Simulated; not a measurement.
# O6WBa2Ni, a composed functional: a self-consistent calculation at fixed positions

Program: an electronic-structure code (development build), plane waves with its own PAW datasets. The cell is a slab in vacuum. It was generated, and needn't be a real material.

## Input

Lengths are in Å, energies in eV and positions fractional. Keys for the starting density, mixing and convergence are left out.

```yaml
crystal:
  lattice:
    - [5.921755, 0.0, 0.0]
    - [-2.81641, 5.037938, 0.0]
    - [0.0, 0.0, 20.86496171]
  atoms:
    - { symbol: O, position: [0.107622, 0.355336, 0.45732254] }
    - { symbol: O, position: [0.130518, 0.906831, 0.44942619] }
    - { symbol: O, position: [0.526179, 0.163998, 0.57743115] }
    - { symbol: O, position: [0.483061, 0.553511, 0.59261847] }
    - { symbol: O, position: [0.942254, 0.529763, 0.58708732] }
    - { symbol: O, position: [0.673888, 0.916453, 0.4575403] }
    - { symbol: W, position: [0.964738, 0.050454, 0.40738153] }
    - { symbol: Ba, position: [0.652417, 0.421352, 0.4692829] }
    - { symbol: Ba, position: [0.993264, 0.118715, 0.58460629] }
    - { symbol: Ni, position: [0.333459, 0.754813, 0.51563557] }
kpoints:
  mp_grid: { grid: [4, 4, 1], shift: [0.0, 0.0, 0.0] }
magnetization:
  spin_polarized: false
scf:
  occupations: { method: fermi_dirac }
  lower_state_search: "off"
hamiltonian:
  pseudopotentials: { kind: paw }
  xc: { exchange: r2scan, correlation: pbe }
efield:
  axis: 3
  dipole_correction: true
basis:
  ecutwfc: 500
```

## Result

- Free energy: -31572.4830 eV per cell, -3157.2483 eV per atom (its zero depends on the PAW datasets)
- Energy extrapolated to zero smearing: -31572.3605 eV per cell
- Valence electrons: 88
- k-points at the start of the run: 10
- Spin: not polarised

Electrons near each atom are the smooth valence density's integral over a sphere (radii in Å: O 0.95, W 1.40, Ba 1.40, Ni 1.38). The spheres may overlap, only waves up to 11 Å⁻¹ are summed, and the values aren't ionic charges.

| Atom | Electrons |
|---|---|
| O 1 | 5.70 |
| O 2 | 5.75 |
| O 3 | 5.37 |
| O 4 | 5.35 |
| O 5 | 5.38 |
| O 6 | 5.74 |
| W 7 | 13.17 |
| Ba 8 | 7.36 |
| Ba 9 | 7.33 |
| Ni 10 | 16.97 |

Long-wave Fourier components of the smooth valence density, as its integral over the cell times exp(-iG·r), in electrons:

| h k l | d, Å | Re | Im |
|---|---|---|---|
| 0 0 1 | 20.865 | -79.7 | 1.51 |
| 0 0 2 | 10.432 | 58.1 | -2.23 |
| 0 0 3 | 6.955 | -30.9 | 1.30 |
| 0 0 4 | 5.216 | 6.69 | 1.59 |
| 1 0 0 | 5.169 | 4.91 | -6.26 |
| 1 -1 0 | 5.041 | -1.82 | 12.1 |
| 0 1 0 | 5.038 | 7.68 | 4.96 |
| 1 0 1 | 5.017 | -1.34 | -0.34 |
| 1 0 -1 | 5.017 | -4.28 | 14.2 |
| 1 -1 1 | 4.900 | 6.05 | -17.0 |
| 1 -1 -1 | 4.900 | 1.47 | -4.89 |
| 0 1 1 | 4.897 | -7.05 | -14.5 |
| 0 1 -1 | 4.897 | -5.82 | 2.24 |
| 1 0 2 | 4.632 | -5.18 | 3.63 |

This state isn't known to be the ground state.
